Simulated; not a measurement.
# YP, PBE: a self-consistent calculation at fixed positions

Program: an electronic-structure code (development build), plane waves with its own PAW datasets. The cell is a known structure type with other elements put in, then strained and with its atoms displaced. It was generated, and needn't be a real material.

## Input

Lengths are in Å, energies in eV and positions fractional. Keys for the starting density, mixing and convergence are left out.

```yaml
crystal:
  lattice:
    - [-0.07139, 2.915365, 2.798873]
    - [2.966124, -0.176327, 2.90381]
    - [2.930575, 2.984752, -0.140778]
  atoms:
    - { symbol: "Y", position: [0.019429, 0.955596, 0.024658] }
    - { symbol: P, position: [0.460846, 0.542753, 0.455725] }
kpoints:
  mp_grid: { grid: [5, 5, 5], shift: [0.0, 0.5, 0.5] }
magnetization:
  spin_polarized: false
scf:
  occupations: { method: fermi_dirac, width: 0.0632 }
  lower_state_search: "off"
hamiltonian:
  pseudopotentials: { kind: paw }
  xc: pbe
basis:
  ecutwfc: 420
```

## Result

- Free energy: -4607.2065 eV per cell, -2303.6033 eV per atom (its zero depends on the PAW datasets)
- Energy extrapolated to zero smearing: -4607.2065 eV per cell
- Valence electrons: 16
- k-points at the start of the run: 63
- Spin: not polarised

Electrons near each atom are the smooth valence density's integral over a sphere (radii in Å: Y 1.40, P 1.39). The spheres may overlap, only waves up to 11 Å⁻¹ are summed, and the values aren't ionic charges.

| Atom | Electrons |
|---|---|
| Y 1 | 8.77 |
| P 2 | 4.52 |

Long-wave Fourier components of the smooth valence density, as its integral over the cell times exp(-iG·r), in electrons:

| h k l | d, Å | Re | Im |
|---|---|---|---|
| 0 1 0 | 3.559 | 3.49 | 2.44 |
| 0 0 1 | 3.507 | 3.64 | -1.67 |
| 1 0 0 | 3.397 | 3.60 | -1.32 |
| 1 1 1 | 3.291 | 3.61 | -0.56 |
| 1 0 1 | 3.029 | 6.64 | -0.47 |
| 0 1 1 | 2.982 | 6.96 | 0.65 |
| 1 1 0 | 2.914 | 6.67 | 0.73 |
| 0 1 -1 | 2.192 | 3.51 | 1.12 |
| 1 -1 0 | 2.165 | 3.48 | -1.03 |
| 1 0 -1 | 2.099 | 3.55 | 0.08 |
| 1 1 2 | 2.088 | 3.40 | -0.26 |
| 1 2 1 | 2.070 | 3.32 | 0.83 |
| 2 1 1 | 2.018 | 3.12 | -0.21 |
| 1 -1 1 | 1.878 | 2.15 | -1.38 |

This state isn't known to be the ground state.
